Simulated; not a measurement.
# HoAu3, PBE: a self-consistent calculation at fixed positions

Program: an electronic-structure code (development build), plane waves with its own PAW datasets. The cell is a known structure type with other elements put in, at an estimated volume. It was generated, and needn't be a real material.

## Input

Lengths are in Å, energies in eV and positions fractional. Keys for the starting density, mixing and convergence are left out.

```yaml
crystal:
  lattice:
    - [4.350545, 0.0, 0.0]
    - [0.0, 4.350545, 0.0]
    - [0.0, 0.0, 4.350545]
  atoms:
    - { symbol: Ho, position: [0.0, 0.0, 0.0] }
    - { symbol: Au, position: [0.0, 0.5, 0.5] }
    - { symbol: Au, position: [0.5, 0.0, 0.5] }
    - { symbol: Au, position: [0.5, 0.5, 0.0] }
kpoints:
  mp_grid: { grid: [4, 4, 4], shift: [0.5, 0.5, 0.5] }
magnetization:
  spin_polarized: false
scf:
  occupations: { method: fermi_dirac, width: 0.048 }
  lower_state_search: "off"
hamiltonian:
  pseudopotentials: { kind: paw }
  xc: pbe
basis:
  ecutwfc: 420
```

## Result

- Free energy: -50766.7349 eV per cell, -12691.6837 eV per atom (its zero depends on the PAW datasets)
- Energy extrapolated to zero smearing: -50766.5806 eV per cell
- Valence electrons: 78
- k-points at the start of the run: 4
- Spin: not polarised

Electrons near each atom are the smooth valence density's integral over a sphere (radii in Å: Ho 1.40, Au 1.40). The spheres may overlap, only waves up to 11 Å⁻¹ are summed, and the values aren't ionic charges.

| Atom | Electrons |
|---|---|
| Ho 1 | 18.98 |
| Au 2 | 17.80 |
| Au 3 | 17.80 |
| Au 4 | 17.80 |

Long-wave Fourier components of the smooth valence density, as its integral over the cell times exp(-iG·r), in electrons:

| h k l | d, Å | Re | Im |
|---|---|---|---|
| 0 0 1 | 4.351 | 1.58 | 0.00 |
| 0 1 0 | 4.351 | 1.58 | 0.00 |
| 1 0 0 | 4.351 | 1.58 | 0.00 |
| 0 1 1 | 3.076 | 1.86 | 0.00 |
| 0 1 -1 | 3.076 | 1.86 | 0.00 |
| 1 0 1 | 3.076 | 1.86 | 0.00 |
| 1 0 -1 | 3.076 | 1.86 | 0.00 |
| 1 1 0 | 3.076 | 1.86 | 0.00 |
| 1 -1 0 | 3.076 | 1.86 | 0.00 |
| 1 1 1 | 2.512 | 41.1 | 0.00 |
| 1 1 -1 | 2.512 | 41.1 | 0.00 |
| 1 -1 1 | 2.512 | 41.1 | 0.00 |
| 1 -1 -1 | 2.512 | 41.1 | 0.00 |
| 0 0 2 | 2.175 | 34.5 | 0.00 |

This state isn't known to be the ground state.
